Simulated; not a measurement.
# ZrN, PBE: a self-consistent calculation at fixed positions

Program: an electronic-structure code (development build), plane waves with its own PAW datasets. The cell matches entry 4303945 of the Crystallography Open Database, at 0.996 times its volume per atom.

## Input

Lengths are in Å, energies in eV and positions fractional. Keys for the starting density, mixing and convergence are left out.

```yaml
crystal:
  lattice:
    - [0.0, 2.280778, 2.280778]
    - [2.280778, 0.0, 2.280778]
    - [2.280778, 2.280778, 0.0]
  atoms:
    - { symbol: Zr, position: [0.0, 0.0, 0.0] }
    - { symbol: "N", position: [0.5, 0.5, 0.5] }
kpoints:
  mp_grid: { grid: [7, 7, 7], shift: [0.0, 0.0, 0.0] }
magnetization:
  spin_polarized: false
scf:
  occupations: { method: fermi_dirac }
  lower_state_search: "off"
hamiltonian:
  pseudopotentials: { kind: paw }
  xc: pbe
basis:
  ecutwfc: 420
```

## Result

- Free energy: -4571.2971 eV per cell, -2285.6486 eV per atom (its zero depends on the PAW datasets)
- Energy extrapolated to zero smearing: -4571.2844 eV per cell
- Valence electrons: 17
- k-points at the start of the run: 20
- Spin: not polarised

Electrons near each atom are the smooth valence density's integral over a sphere (radii in Å: Zr 1.40, N 1.02). The spheres may overlap, only waves up to 11 Å⁻¹ are summed, and the values aren't ionic charges.

| Atom | Electrons |
|---|---|
| Zr 1 | 10.39 |
| N 2 | 4.99 |

Long-wave Fourier components of the smooth valence density, as its integral over the cell times exp(-iG·r), in electrons:

| h k l | d, Å | Re | Im |
|---|---|---|---|
| 0 0 1 | 2.634 | 1.97 | 0.00 |
| 0 1 0 | 2.634 | 1.97 | 0.00 |
| 1 0 0 | 2.634 | 1.97 | 0.00 |
| 1 1 1 | 2.634 | 1.97 | 0.00 |
| 0 1 1 | 2.281 | 6.62 | 0.00 |
| 1 0 1 | 2.281 | 6.62 | 0.00 |
| 1 1 0 | 2.281 | 6.62 | 0.00 |
| 0 1 -1 | 1.613 | 3.08 | 0.00 |
| 1 0 -1 | 1.613 | 3.08 | 0.00 |
| 1 1 2 | 1.613 | 3.08 | 0.00 |
| 1 2 1 | 1.613 | 3.08 | 0.00 |
| 1 -1 0 | 1.613 | 3.08 | 0.00 |
| 2 1 1 | 1.613 | 3.08 | 0.00 |
| 0 1 2 | 1.375 | 0.22 | 0.00 |

This state isn't known to be the ground state.
